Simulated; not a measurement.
# Ir8Sn8, PBE: a self-consistent calculation at fixed positions

Program: an electronic-structure code (development build), plane waves with its own PAW datasets. The cell is a known structure type with other elements put in, at an estimated volume. It was generated, and needn't be a real material.

## Input

Lengths are in Å, energies in eV and positions fractional. Keys for the starting density, mixing and convergence are left out.

```yaml
crystal:
  lattice:
    - [5.17007858, 5.17007858, 0.0]
    - [0.0, 5.17007858, 5.17007858]
    - [5.17007858, 0.0, 5.17007858]
  atoms:
    - { symbol: Ir, position: [0.05, 0.05, 0.05] }
    - { symbol: Ir, position: [0.55, 0.55, 0.55] }
    - { symbol: Ir, position: [0.35, 0.55, 0.05] }
    - { symbol: Ir, position: [0.85, 0.05, 0.55] }
    - { symbol: Ir, position: [0.05, 0.35, 0.55] }
    - { symbol: Ir, position: [0.55, 0.85, 0.05] }
    - { symbol: Ir, position: [0.05, 0.55, 0.85] }
    - { symbol: Ir, position: [0.55, 0.05, 0.35] }
    - { symbol: Sn, position: [0.2, 0.2, 0.2] }
    - { symbol: Sn, position: [0.7, 0.7, 0.7] }
    - { symbol: Sn, position: [0.4, 0.2, 0.7] }
    - { symbol: Sn, position: [0.9, 0.7, 0.2] }
    - { symbol: Sn, position: [0.2, 0.9, 0.7] }
    - { symbol: Sn, position: [0.7, 0.4, 0.2] }
    - { symbol: Sn, position: [0.2, 0.7, 0.4] }
    - { symbol: Sn, position: [0.7, 0.2, 0.9] }
kpoints:
  mp_grid: { grid: [3, 3, 3], shift: [0.0, 0.0, 0.0] }
magnetization:
  spin_polarized: false
scf:
  occupations: { method: cold, width: 0.076 }
hamiltonian:
  pseudopotentials: { kind: paw }
  xc: pbe
basis:
  ecutwfc: 420
```

## Result

- Free energy: -143676.2984 eV per cell, -8979.7687 eV per atom (its zero depends on the PAW datasets)
- Energy extrapolated to zero smearing: -143676.3025 eV per cell
- Valence electrons: 248
- k-points at the start of the run: 4
- Spin: not polarised

Electrons near each atom are the smooth valence density's integral over a sphere (radii in Å: Ir 1.40, Sn 1.40). The spheres may overlap, only waves up to 11 Å⁻¹ are summed, and the values aren't ionic charges.

| Atom | Electrons |
|---|---|
| Ir 1 | 16.03 |
| Ir 2 | 16.03 |
| Ir 3 | 16.03 |
| Ir 4 | 16.03 |
| Ir 5 | 16.03 |
| Ir 6 | 16.03 |
| Ir 7 | 16.03 |
| Ir 8 | 16.03 |
| Sn 9 | 12.49 |
| Sn 10 | 12.49 |
| Sn 11 | 12.49 |
| Sn 12 | 12.49 |
| Sn 13 | 12.49 |
| Sn 14 | 12.49 |
| Sn 15 | 12.49 |
| Sn 16 | 12.49 |

Long-wave Fourier components of the smooth valence density, as the integral over the cell of the density times exp(-iG·r), in electrons:

| h k l | d, Å | Re | Im |
|---|---|---|---|
| 1 2 1 | 3.656 | 0.00 | -8.92 |
| 2 1 1 | 3.656 | 0.00 | -8.92 |
| 0 1 -1 | 3.656 | 0.00 | 8.92 |
| 1 0 -1 | 3.656 | 0.00 | -8.92 |
| 1 1 2 | 3.656 | 0.00 | -8.92 |
| 1 -1 0 | 3.656 | 0.00 | 8.92 |
| 0 0 2 | 2.985 | 7.86 | -29.2 |
| 0 2 0 | 2.985 | 7.86 | -29.2 |
| 2 0 0 | 2.985 | 7.86 | -29.2 |
| 2 2 2 | 2.985 | 7.86 | 29.2 |
| 0 2 2 | 2.585 | 38.4 | 0.00 |
| 2 0 2 | 2.585 | 38.4 | 0.00 |
| 2 2 0 | 2.585 | 38.4 | 0.00 |
| 1 -2 -1 | 2.312 | 4.25 | 0.00 |

This state isn't known to be the ground state.
